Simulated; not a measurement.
# Os2Te2O2, r2SCAN with spin-orbit coupling: a self-consistent calculation at fixed positions

Program: an electronic-structure code (development build), plane waves with its own PAW datasets. The cell is a known structure type with other elements put in, then strained and with its atoms displaced. It was generated, and needn't be a real material.

## Input

Lengths are in Å, energies in eV and positions fractional. Keys for the starting density, mixing and convergence are left out.

```yaml
crystal:
  lattice:
    - [3.71013, -0.046283, -0.037252]
    - [-0.046283, 3.61221, -0.041702]
    - [-0.07151, -0.080053, 7.482422]
  atoms:
    - { symbol: Os, position: [0.977363, 0.514501, 0.193701], spin: 2, spin_axis: [-0.00956, -0.0107, 0.9999] }
    - { symbol: Os, position: [0.473939, 0.995194, 0.817772], spin: -2, spin_axis: [-0.00956, -0.0107, 0.9999] }
    - { symbol: Te, position: [0.998068, 0.515703, 0.611392] }
    - { symbol: Te, position: [0.507929, 0.001629, 0.363935] }
    - { symbol: O, position: [0.021155, 0.00249, 0.997662] }
    - { symbol: O, position: [0.499674, 0.47504, 0.008081] }
kpoints:
  mp_grid: { grid: [5, 5, 3], shift: [0.5, 0.5, 0.5] }
magnetization:
  noncollinear: true
  spin_orbit: true
scf:
  occupations: { method: fermi_dirac }
hamiltonian:
  pseudopotentials: { kind: paw_fr }
  xc: r2scan
basis:
  ecutwfc: 500
```

## Result

- Free energy: -37841.1094 eV per cell, -6306.8516 eV per atom (its zero depends on the PAW datasets)
- Energy extrapolated to zero smearing: -37841.0265 eV per cell
- Valence electrons: 76
- k-points at the start of the run: 75
- Spin: spinor wavefunctions
- Total spin moment of the cell: about (0.0, 0.0, 0.1) μB

Electrons near each atom are the smooth valence density's integral over a sphere (radii in Å: Os 1.40, Te 1.40, O 0.95). The spheres may overlap, only waves up to 11 Å⁻¹ are summed, and the values aren't ionic charges. The spin moments are the program's own, under a smooth weight round each atom that overlaps its neighbours', so an atom can show some of a neighbour's spin and they needn't add up to the total.

| Atom | Electrons | Spin moment (x, y, z), μB |
|---|---|---|
| Os 1 | 14.48 | -0.01, -0.01, 0.52 |
| Os 2 | 14.39 | 0.00, 0.01, -0.52 |
| Te 3 | 14.09 | 0.00, 0.00, 0.02 |
| Te 4 | 14.15 | 0.00, 0.00, 0.00 |
| O 5 | 5.53 | 0.00, 0.00, 0.01 |
| O 6 | 5.53 | 0.00, 0.00, 0.02 |

Long-wave Fourier components of the smooth valence density, as its integral over the cell times exp(-iG·r), in electrons:

| h k l | d, Å | Re | Im |
|---|---|---|---|
| 0 0 1 | 7.480 | 1.93 | -2.20 |
| 0 0 2 | 3.740 | -5.33 | 0.82 |
| 1 0 0 | 3.709 | 0.03 | -0.21 |
| 0 1 0 | 3.611 | 0.13 | 1.43 |
| 1 0 -1 | 3.349 | -4.96 | 2.46 |
| 1 0 1 | 3.296 | 1.38 | -4.85 |
| 0 1 -1 | 3.281 | 1.94 | -5.43 |
| 0 1 1 | 3.223 | 1.57 | 3.28 |
| 1 0 -2 | 2.660 | 0.35 | 26.2 |
| 0 1 -2 | 2.627 | -2.76 | -28.8 |
| 1 -1 0 | 2.621 | -23.7 | -4.55 |
| 1 0 2 | 2.607 | 3.01 | -26.8 |
| 0 1 2 | 2.569 | -0.57 | 25.7 |
| 1 1 0 | 2.555 | -23.1 | -0.67 |

This state isn't known to be the ground state.
